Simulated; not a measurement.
# AuZnNdO2Ni, PBE: a self-consistent calculation at fixed positions

Program: an electronic-structure code (development build), plane waves with its own PAW datasets. The cell is a stack of two films. It was generated, and needn't be a real material.

## Input

Lengths are in Å, energies in eV and positions fractional. Keys for the starting density, mixing and convergence are left out.

```yaml
crystal:
  lattice:
    - [3.233845, 0.00208, 0.000591]
    - [0.002709, 4.203406, -0.002394]
    - [0.001222, -0.0038, 6.666025]
  symmetry: { detect: false, time_reversal: true }
  atoms:
    - { symbol: Au, position: [0.697711, 0.38025, 0.178243] }
    - { symbol: Zn, position: [0.228929, 0.889903, 0.160152] }
    - { symbol: Nd, position: [0.325649, 0.500283, 0.806338], spin: 3.0 }
    - { symbol: O, position: [0.85181, 0.00515, 0.813715] }
    - { symbol: O, position: [0.875186, 0.504016, 0.519266] }
    - { symbol: Ni, position: [0.854626, 0.994384, 0.514859], spin: 2.0 }
kpoints:
  mp_grid: { grid: [6, 4, 3], shift: [0.0, 0.5, 0.5] }
magnetization:
  spin_polarized: true
scf:
  occupations: { method: fermi_dirac, width: 0.1491 }
  lower_state_search: standard
hamiltonian:
  pseudopotentials: { kind: paw }
  xc: pbe
basis:
  ecutwfc: 420
```

## Result

- Free energy: -30775.0555 eV per cell, -5129.1759 eV per atom (its zero depends on the PAW datasets)
- Energy extrapolated to zero smearing: -30774.8289 eV per cell
- Valence electrons: 75
- k-points at the start of the run: 36
- Spin: collinear
- Total spin moment of the cell: about 2.7 μB

Electrons near each atom are the smooth valence density's integral over a sphere (radii in Å: Au 1.40, Zn 1.40, Nd 1.40, O 0.95, Ni 1.38). The spheres may overlap, only waves up to 11 Å⁻¹ are summed, and the values aren't ionic charges. The spin moments are the program's own, from other spheres that don't overlap.

| Atom | Electrons | Spin moment, μB |
|---|---|---|
| Au 1 | 17.93 | -0.01 |
| Zn 2 | 11.28 | 0.01 |
| Nd 3 | 11.57 | 2.99 |
| O 4 | 5.56 | -0.07 |
| O 5 | 5.57 | -0.07 |
| Ni 6 | 17.50 | -0.43 |

Long-wave Fourier components of the smooth valence density, as its integral over the cell times exp(-iG·r), in electrons:

| h k l | d, Å | Re | Im |
|---|---|---|---|
| 0 0 1 | 6.666 | -2.83 | -6.23 |
| 0 1 0 | 4.203 | 3.03 | -3.28 |
| 0 1 -1 | 3.557 | -7.79 | -2.24 |
| 0 1 1 | 3.554 | -14.2 | -0.93 |
| 0 0 2 | 3.333 | -1.98 | -13.6 |
| 1 0 0 | 3.234 | 8.43 | 14.8 |
| 1 0 1 | 2.910 | -8.80 | -10.5 |
| 1 0 -1 | 2.909 | -15.6 | -17.0 |
| 0 1 -2 | 2.613 | 12.6 | 4.24 |
| 0 1 2 | 2.610 | 10.9 | 1.33 |
| 1 1 0 | 2.565 | 23.7 | 5.39 |
| 1 -1 0 | 2.562 | 1.79 | -0.84 |
| 1 1 -1 | 2.394 | 19.0 | -1.76 |
| 1 1 1 | 2.393 | -11.4 | -16.4 |

This state isn't known to be the ground state. An open f shell has many self-consistent states, and a run often ends in a higher one.
